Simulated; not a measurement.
# O8Lu2V2, PBE: a self-consistent calculation at fixed positions

Program: an electronic-structure code (development build), plane waves with its own PAW datasets. The cell is strained, with displaced atoms. It was generated, and needn't be a real material.

## Input

Lengths are in Å, energies in eV and positions fractional. Keys for the starting density, mixing and convergence are left out.

```yaml
crystal:
  lattice:
    - [-3.51861908, 3.53993609, 2.97474957]
    - [3.72606216, -3.5085997, 3.17418542]
    - [3.39704477, 3.38702539, -2.939262]
  atoms:
    - { symbol: O, position: [0.5491649, 0.35344091, 0.18067453] }
    - { symbol: O, position: [0.06266534, 0.3995798, 0.29508838] }
    - { symbol: O, position: [0.16966209, 0.36305319, 0.81113178] }
    - { symbol: O, position: [0.08723525, 0.79676989, 0.67461302] }
    - { symbol: O, position: [0.19940909, 0.87470905, 0.31590109] }
    - { symbol: O, position: [0.6597445, 0.46209513, 0.79052489] }
    - { symbol: O, position: [0.56584845, 0.88000496, 0.68193426] }
    - { symbol: O, position: [0.63897195, 0.83689198, 0.17955989] }
    - { symbol: Lu, position: [0.99810733, 0.97540749, 0.97443901] }
    - { symbol: Lu, position: [0.79374822, 0.2665633, 0.50516618] }
    - { symbol: V, position: [0.49497226, 0.50125661, 0.00202109] }
    - { symbol: V, position: [0.27608868, 0.74517032, 0.50454744] }
kpoints:
  mp_grid: { grid: [4, 4, 4], shift: [0.5, 0.5, 0.0] }
magnetization:
  spin_polarized: false
scf:
  occupations: { method: fermi_dirac }
  lower_state_search: "off"
hamiltonian:
  pseudopotentials: { kind: paw }
  xc: pbe
basis:
  ecutwfc: 420
```

## Result

- Free energy: -39838.7361 eV per cell, -3319.8947 eV per atom (its zero depends on the PAW datasets)
- Energy extrapolated to zero smearing: -39838.7361 eV per cell
- Valence electrons: 124
- k-points at the start of the run: 32
- Spin: not polarised

Electrons near each atom are the smooth valence density's integral over a sphere (radii in Å: O 0.95, Lu 1.40, V 1.40). The spheres may overlap, only waves up to 11 Å⁻¹ are summed, and the values aren't ionic charges.

| Atom | Electrons |
|---|---|
| O 1 | 5.89 |
| O 2 | 5.80 |
| O 3 | 5.96 |
| O 4 | 5.81 |
| O 5 | 5.89 |
| O 6 | 5.73 |
| O 7 | 6.31 |
| O 8 | 5.78 |
| Lu 9 | 22.87 |
| Lu 10 | 23.00 |
| V 11 | 16.23 |
| V 12 | 17.28 |

Long-wave Fourier components of the smooth valence density, as its integral over the cell times exp(-iG·r), in electrons:

| h k l | d, Å | Re | Im |
|---|---|---|---|
| 1 -1 0 | 5.049 | -1.36 | 2.42 |
| 0 0 1 | 4.875 | -0.70 | 4.20 |
| 0 1 0 | 4.808 | 3.28 | -2.53 |
| 1 0 0 | 4.621 | 11.8 | 7.38 |
| 0 1 -1 | 4.566 | 9.17 | 6.20 |
| 1 0 -1 | 4.499 | 1.91 | -9.02 |
| 1 -1 -1 | 3.554 | 59.2 | -9.56 |
| 1 -1 1 | 3.462 | 60.1 | -1.78 |
| 1 1 -1 | 3.069 | -0.04 | 8.43 |
| 1 -2 0 | 2.909 | 3.42 | -8.60 |
| 0 1 1 | 2.854 | 4.03 | 7.12 |
| 1 -2 1 | 2.829 | 5.08 | 0.46 |
| 1 0 1 | 2.790 | -0.21 | -0.96 |
| 2 -1 0 | 2.786 | -1.11 | -5.84 |

This state isn't known to be the ground state.
